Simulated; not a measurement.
# O2Zn2P4, PBE: a self-consistent calculation at fixed positions

Program: an electronic-structure code (development build), plane waves with its own PAW datasets. The cell is a known structure type with other elements put in, at an estimated volume. It was generated, and needn't be a real material.

## Input

Lengths are in Å, energies in eV and positions fractional. Keys for the starting density, mixing and convergence are left out.

```yaml
crystal:
  lattice:
    - [0.0, 5.085244, 0.0]
    - [5.085244, 0.0, 0.0]
    - [2.542622, 2.542622, -5.010735]
  atoms:
    - { symbol: O, position: [0.5, 0.5, 0.0] }
    - { symbol: O, position: [0.25, 0.75, 0.5] }
    - { symbol: Zn, position: [0.0, 0.0, 0.0] }
    - { symbol: Zn, position: [0.75, 0.25, 0.5] }
    - { symbol: P, position: [0.375, 0.389, 0.75] }
    - { symbol: P, position: [0.611, 0.125, 0.25] }
    - { symbol: P, position: [0.875, 0.861, 0.75] }
    - { symbol: P, position: [0.139, 0.625, 0.25] }
kpoints:
  mp_grid: { grid: [4, 4, 4], shift: [0.0, 0.0, 0.5] }
magnetization:
  spin_polarized: false
scf:
  occupations: { method: fermi_dirac }
  lower_state_search: "off"
hamiltonian:
  pseudopotentials: { kind: paw }
  xc: pbe
basis:
  ecutwfc: 420
```

## Result

- Free energy: -10788.2526 eV per cell, -1348.5316 eV per atom (its zero depends on the PAW datasets)
- Energy extrapolated to zero smearing: -10788.2117 eV per cell
- Valence electrons: 56
- k-points at the start of the run: 11
- Spin: not polarised

Electrons near each atom are the smooth valence density's integral over a sphere (radii in Å: O 0.95, Zn 1.40, P 1.39). The spheres may overlap, only waves up to 11 Å⁻¹ are summed, and the values aren't ionic charges.

| Atom | Electrons |
|---|---|
| O 1 | 5.45 |
| O 2 | 5.45 |
| Zn 3 | 11.97 |
| Zn 4 | 11.97 |
| P 5 | 4.43 |
| P 6 | 4.43 |
| P 7 | 4.43 |
| P 8 | 4.43 |

Long-wave Fourier components of the smooth valence density, as its integral over the cell times exp(-iG·r), in electrons:

| h k l | d, Å | Re | Im |
|---|---|---|---|
| 0 1 0 | 4.535 | 4.55 | -4.55 |
| 0 1 1 | 4.535 | 4.55 | 4.55 |
| 1 0 0 | 4.535 | 4.55 | 4.55 |
| 1 0 1 | 4.535 | 4.55 | -4.55 |
| 1 1 0 | 2.921 | 25.1 | 6.35 |
| 1 1 2 | 2.921 | 25.1 | -6.35 |
| 1 -1 1 | 2.921 | 25.1 | 6.35 |
| 1 -1 -1 | 2.921 | 25.1 | -6.35 |
| 0 1 2 | 2.792 | 4.22 | -4.22 |
| 0 1 -1 | 2.792 | 4.22 | 4.22 |
| 1 0 2 | 2.792 | 4.22 | 4.22 |
| 1 0 -1 | 2.792 | 4.22 | -4.22 |
| 0 2 1 | 2.543 | 18.6 | 0.00 |
| 2 0 1 | 2.543 | 18.6 | 0.00 |

This state isn't known to be the ground state.
